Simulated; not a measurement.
# Ge4LiFe6, PBE: a self-consistent calculation at fixed positions

Program: an electronic-structure code (development build), plane waves with its own PAW datasets. The cell matches entry 8104029 of the Crystallography Open Database, at 1.032 times its volume per atom.

## Input

Lengths are in Å, energies in eV and positions fractional. Keys for the starting density, mixing and convergence are left out.

```yaml
crystal:
  lattice:
    - [5.097706, 0.0, 0.0]
    - [-2.548853, 4.414745, 0.0]
    - [0.0, -2.94316, 6.621793]
  atoms:
    - { symbol: Ge, position: [0.333, 0.666, 0.999] }
    - { symbol: Ge, position: [0.667, 0.334, 0.001] }
    - { symbol: Li, position: [0.0, 0.0, 0.0] }
    - { symbol: Fe, position: [0.603, 0.706, 0.309] }
    - { symbol: Fe, position: [0.603, 0.206, 0.309] }
    - { symbol: Fe, position: [0.103, 0.706, 0.309] }
    - { symbol: Fe, position: [0.397, 0.294, 0.691] }
    - { symbol: Fe, position: [0.897, 0.294, 0.691] }
    - { symbol: Fe, position: [0.397, 0.794, 0.691] }
    - { symbol: Ge, position: [0.126, 0.252, 0.378] }
    - { symbol: Ge, position: [0.874, 0.748, 0.622] }
kpoints:
  mp_grid: { grid: [4, 5, 3], shift: [0.0, 0.5, 0.5] }
magnetization:
  spin_polarized: false
scf:
  occupations: { method: fermi_dirac }
  lower_state_search: "off"
hamiltonian:
  pseudopotentials: { kind: paw }
  xc: pbe
basis:
  ecutwfc: 420
```

## Result

- Free energy: -44267.1480 eV per cell, -4024.2862 eV per atom (its zero depends on the PAW datasets)
- Energy extrapolated to zero smearing: -44266.7411 eV per cell
- Valence electrons: 155
- k-points at the start of the run: 31
- Spin: not polarised

Electrons near each atom are the smooth valence density's integral over a sphere (radii in Å: Ge 1.40, Li 1.40, Fe 1.40). The spheres may overlap, only waves up to 11 Å⁻¹ are summed, and the values aren't ionic charges.

| Atom | Electrons |
|---|---|
| Ge 1 | 13.12 |
| Ge 2 | 13.12 |
| Li 3 | 2.80 |
| Fe 4 | 15.90 |
| Fe 5 | 15.90 |
| Fe 6 | 15.90 |
| Fe 7 | 15.90 |
| Fe 8 | 15.90 |
| Fe 9 | 15.90 |
| Ge 10 | 13.19 |
| Ge 11 | 13.19 |

Long-wave Fourier components of the smooth valence density, as its integral over the cell times exp(-iG·r), in electrons:

| h k l | d, Å | Re | Im |
|---|---|---|---|
| 0 0 1 | 6.622 | -22.5 | 0.00 |
| 1 0 0 | 4.310 | -14.6 | 0.00 |
| 1 -1 0 | 4.310 | -14.6 | 0.00 |
| 0 1 -1 | 4.310 | -14.6 | 0.00 |
| 1 0 -1 | 4.034 | -16.5 | 0.00 |
| 1 -1 1 | 4.034 | -16.5 | 0.00 |
| 0 1 0 | 4.034 | -16.5 | 0.00 |
| 0 0 2 | 3.311 | -30.5 | 0.00 |
| 1 0 1 | 3.300 | -7.86 | 0.00 |
| 1 -1 -1 | 3.300 | -7.86 | 0.00 |
| 0 1 -2 | 3.300 | -7.86 | 0.00 |
| 0 1 1 | 2.953 | 1.58 | 0.00 |
| 1 0 -2 | 2.953 | 1.58 | 0.00 |
| 1 -1 2 | 2.953 | 1.58 | 0.00 |

This state isn't known to be the ground state.
